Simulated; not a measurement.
# Ho2H4O4, r2SCAN +U: a self-consistent calculation at fixed positions

Program: an electronic-structure code (development build), plane waves with its own PAW datasets. The cell is a known structure type with other elements put in, at an estimated volume. It was generated, and needn't be a real material.

## Input

Lengths are in Å, energies in eV and positions fractional. Keys for the starting density, mixing and convergence are left out.

```yaml
crystal:
  lattice:
    - [-0.09202194, 0.0, 3.46768053]
    - [5.77199446, 0.0, 0.0]
    - [2.83998626, 5.20895992, 1.73384027]
  atoms:
    - { symbol: Ho, position: [0.84746, 0.84746, 0.30508], spin: 4.0 }
    - { symbol: Ho, position: [0.15254, 0.15254, 0.69492], spin: 4.0 }
    - { symbol: H, position: [0.162532, 0.675914, 0.67609] }
    - { symbol: H, position: [0.838622, 0.352004, 0.32391] }
    - { symbol: H, position: [0.832, 0.5, 0.0] }
    - { symbol: O, position: [0.489, 0.115, 0.0] }
    - { symbol: O, position: [0.2154, 0.5994, 0.5592] }
    - { symbol: O, position: [0.7746, 0.1586, 0.4408] }
    - { symbol: H, position: [0.25, 0.666, 0.0] }
    - { symbol: O, position: [0.942, 0.687, 0.0] }
kpoints:
  mp_grid: { grid: [6, 4, 4], shift: [0.5, 0.0, 0.5] }
magnetization:
  spin_polarized: true
scf:
  occupations: { method: fermi_dirac }
hamiltonian:
  pseudopotentials: { kind: paw }
  xc: r2scan
  hubbard:
    projectors: all-electron-ortho-atomic
    sites: [{ species: Ho, l: f, u_eff: 4.83 }]
basis:
  ecutwfc: 500
```

## Result

- Free energy: -25006.6931 eV per cell, -2500.6693 eV per atom (its zero depends on the PAW datasets)
- Energy extrapolated to zero smearing: -25006.6264 eV per cell
- Valence electrons: 70
- k-points at the start of the run: 48
- Spin: collinear
- Total spin moment of the cell: about 6.8 μB

Electrons near each atom are the smooth valence density's integral over a sphere (radii in Å: Ho 1.40, H 0.66, O 0.95). The spheres may overlap, only waves up to 11 Å⁻¹ are summed, and the values aren't ionic charges. The spin moments are the program's own, from other spheres that don't overlap.

| Atom | Electrons | Spin moment, μB |
|---|---|---|
| Ho 1 | 19.07 | 3.34 |
| Ho 2 | 19.06 | 3.37 |
| H 3 | 1.02 | 0.00 |
| H 4 | 1.02 | 0.00 |
| H 5 | 0.70 | 0.00 |
| O 6 | 5.64 | -0.01 |
| O 7 | 5.92 | 0.00 |
| O 8 | 5.92 | 0.00 |
| H 9 | 0.83 | 0.00 |
| O 10 | 5.85 | 0.00 |

Long-wave Fourier components of the smooth valence density, as its integral over the cell times exp(-iG·r), in electrons:

| h k l | d, Å | Re | Im |
|---|---|---|---|
| 0 0 1 | 5.209 | -10.2 | -0.01 |
| 0 1 0 | 5.048 | 18.8 | 0.56 |
| 0 1 1 | 5.048 | 18.8 | 0.54 |
| 1 0 0 | 3.290 | 18.7 | 1.29 |
| 1 0 1 | 3.290 | 18.7 | 1.27 |
| 1 -1 0 | 3.008 | 15.5 | -1.92 |
| 0 1 2 | 2.975 | -20.8 | 4.80 |
| 0 1 -1 | 2.975 | -20.8 | 4.81 |
| 1 1 1 | 2.938 | 13.1 | -0.46 |
| 0 2 1 | 2.885 | 25.8 | 0.91 |
| 1 -1 1 | 2.605 | -5.83 | -12.1 |
| 1 -1 -1 | 2.605 | -5.83 | -12.1 |
| 0 0 2 | 2.604 | -4.46 | 0.01 |
| 1 1 0 | 2.559 | -8.32 | 10.6 |

This state isn't known to be the ground state. An open f shell has many self-consistent states, and a run often ends in a higher one.
